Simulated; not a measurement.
# Ag2Sc2O4, PBE: a self-consistent calculation at fixed positions

Program: an electronic-structure code (development build), plane waves with its own PAW datasets. The cell matches entry 1509495 of the Crystallography Open Database, at 0.971 times its volume per atom.

## Input

Lengths are in Å, energies in eV and positions fractional. Keys for the starting density, mixing and convergence are left out.

```yaml
crystal:
  lattice:
    - [1.599487, 2.770391, 0.0]
    - [-1.599487, 2.770391, 0.0]
    - [0.0, 0.0, 12.255933]
  atoms:
    - { symbol: Ag, position: [0.3333, 0.3334, 0.25] }
    - { symbol: Ag, position: [0.6666, 0.6667, 0.75] }
    - { symbol: Sc, position: [0.0, 0.0, 0.0] }
    - { symbol: Sc, position: [0.0, 0.0, 0.5] }
    - { symbol: O, position: [0.3333, 0.3334, 0.0818] }
    - { symbol: O, position: [0.6666, 0.6667, 0.5818] }
    - { symbol: O, position: [0.3333, 0.3334, 0.4182] }
    - { symbol: O, position: [0.6667, 0.6667, 0.9182] }
kpoints:
  mp_grid: { grid: [6, 6, 2], shift: [0.0, 0.0, 0.0] }
magnetization:
  spin_polarized: false
scf:
  occupations: { method: fermi_dirac }
  lower_state_search: "off"
hamiltonian:
  pseudopotentials: { kind: paw }
  xc: pbe
basis:
  ecutwfc: 420
```

## Result

- Free energy: -21730.7208 eV per cell, -2716.3401 eV per atom (its zero depends on the PAW datasets)
- Energy extrapolated to zero smearing: -21730.7208 eV per cell
- Valence electrons: 84
- k-points at the start of the run: 40
- Spin: not polarised

Electrons near each atom are the smooth valence density's integral over a sphere (radii in Å: Ag 1.40, Sc 1.40, O 0.95). The spheres may overlap, only waves up to 11 Å⁻¹ are summed, and the values aren't ionic charges.

| Atom | Electrons |
|---|---|
| Ag 1 | 18.13 |
| Ag 2 | 18.13 |
| Sc 3 | 10.12 |
| Sc 4 | 10.12 |
| O 5 | 5.75 |
| O 6 | 5.75 |
| O 7 | 5.75 |
| O 8 | 5.75 |

Long-wave Fourier components of the smooth valence density, as the integral over the cell of the density times exp(-iG·r), in electrons:

| h k l | d, Å | Re | Im |
|---|---|---|---|
| 0 0 2 | 6.128 | -3.75 | 0.00 |
| 0 0 4 | 3.064 | 30.2 | 0.00 |
| 1 0 0 | 2.770 | -8.67 | -0.01 |
| 0 1 0 | 2.770 | -8.68 | 0.01 |
| 1 1 0 | 2.770 | -8.67 | 0.00 |
| 1 0 1 | 2.702 | -27.2 | -0.01 |
| 1 0 -1 | 2.702 | 27.2 | 0.01 |
| 0 1 1 | 2.702 | -27.2 | 0.01 |
| 0 1 -1 | 2.702 | 27.2 | -0.01 |
| 1 1 1 | 2.702 | 27.2 | 0.00 |
| 1 1 -1 | 2.702 | -27.2 | 0.00 |
| 1 0 2 | 2.524 | 17.6 | 0.00 |
| 1 0 -2 | 2.524 | 17.6 | 0.00 |
| 0 1 2 | 2.524 | 17.6 | 0.00 |

This state isn't known to be the ground state.
